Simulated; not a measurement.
# SrN2C, PBE: a self-consistent calculation at fixed positions

Program: an electronic-structure code (development build), plane waves with its own PAW datasets. The cell is strained, with displaced atoms. It was generated, and needn't be a real material.

## Input

Lengths are in Å, energies in eV and positions fractional. Keys for the starting density, mixing and convergence are left out.

```yaml
crystal:
  lattice:
    - [2.137744, 3.609064, 0.116051]
    - [-1.979855, 3.517907, 0.112358]
    - [-2.027829, 1.308508, 5.118976]
  atoms:
    - { symbol: Sr, position: [0.482734, 0.997325, 0.500647] }
    - { symbol: "N", position: [0.112859, 0.822099, 0.246405] }
    - { symbol: "N", position: [0.908488, 0.160582, 0.756417] }
    - { symbol: C, position: [0.997571, 0.005087, 0.994537] }
kpoints:
  mp_grid: { grid: [5, 6, 4], shift: [0.5, 0.5, 0.5] }
magnetization:
  spin_polarized: false
scf:
  occupations: { method: fermi_dirac }
  lower_state_search: "off"
hamiltonian:
  pseudopotentials: { kind: paw }
  xc: pbe
basis:
  ecutwfc: 420
```

## Result

- Free energy: -4566.3824 eV per cell, -1141.5956 eV per atom (its zero depends on the PAW datasets)
- Energy extrapolated to zero smearing: -4566.3824 eV per cell
- Valence electrons: 24
- k-points at the start of the run: 60
- Spin: not polarised

Electrons near each atom are the smooth valence density's integral over a sphere (radii in Å: Sr 1.40, N 1.02, C 1.06). The spheres may overlap, only waves up to 11 Å⁻¹ are summed, and the values aren't ionic charges.

| Atom | Electrons |
|---|---|
| Sr 1 | 8.01 |
| N 2 | 5.19 |
| N 3 | 5.34 |
| C 4 | 5.10 |

Long-wave Fourier components of the smooth valence density, as the integral over the cell of the density times exp(-iG·r), in electrons:

| h k l | d, Å | Re | Im |
|---|---|---|---|
| 0 0 1 | 5.075 | -3.85 | 0.09 |
| 1 0 0 | 3.559 | 3.33 | -0.98 |
| 0 1 1 | 3.430 | 3.95 | 0.26 |
| 1 1 0 | 3.414 | 4.16 | -0.81 |
| 1 1 1 | 3.304 | 10.8 | 0.59 |
| 1 0 -1 | 3.237 | 12.0 | 0.24 |
| 0 1 0 | 3.138 | 10.6 | 0.20 |
| 1 0 1 | 2.671 | 2.21 | 0.80 |
| 0 1 2 | 2.616 | 3.05 | 0.03 |
| 0 0 2 | 2.537 | -0.51 | 0.21 |
| 1 1 -1 | 2.518 | 3.11 | 0.38 |
| 1 1 2 | 2.390 | -6.75 | -0.13 |
| 1 0 -2 | 2.297 | -5.69 | -0.29 |
| 0 1 -1 | 2.260 | -6.04 | -0.48 |

This state isn't known to be the ground state.
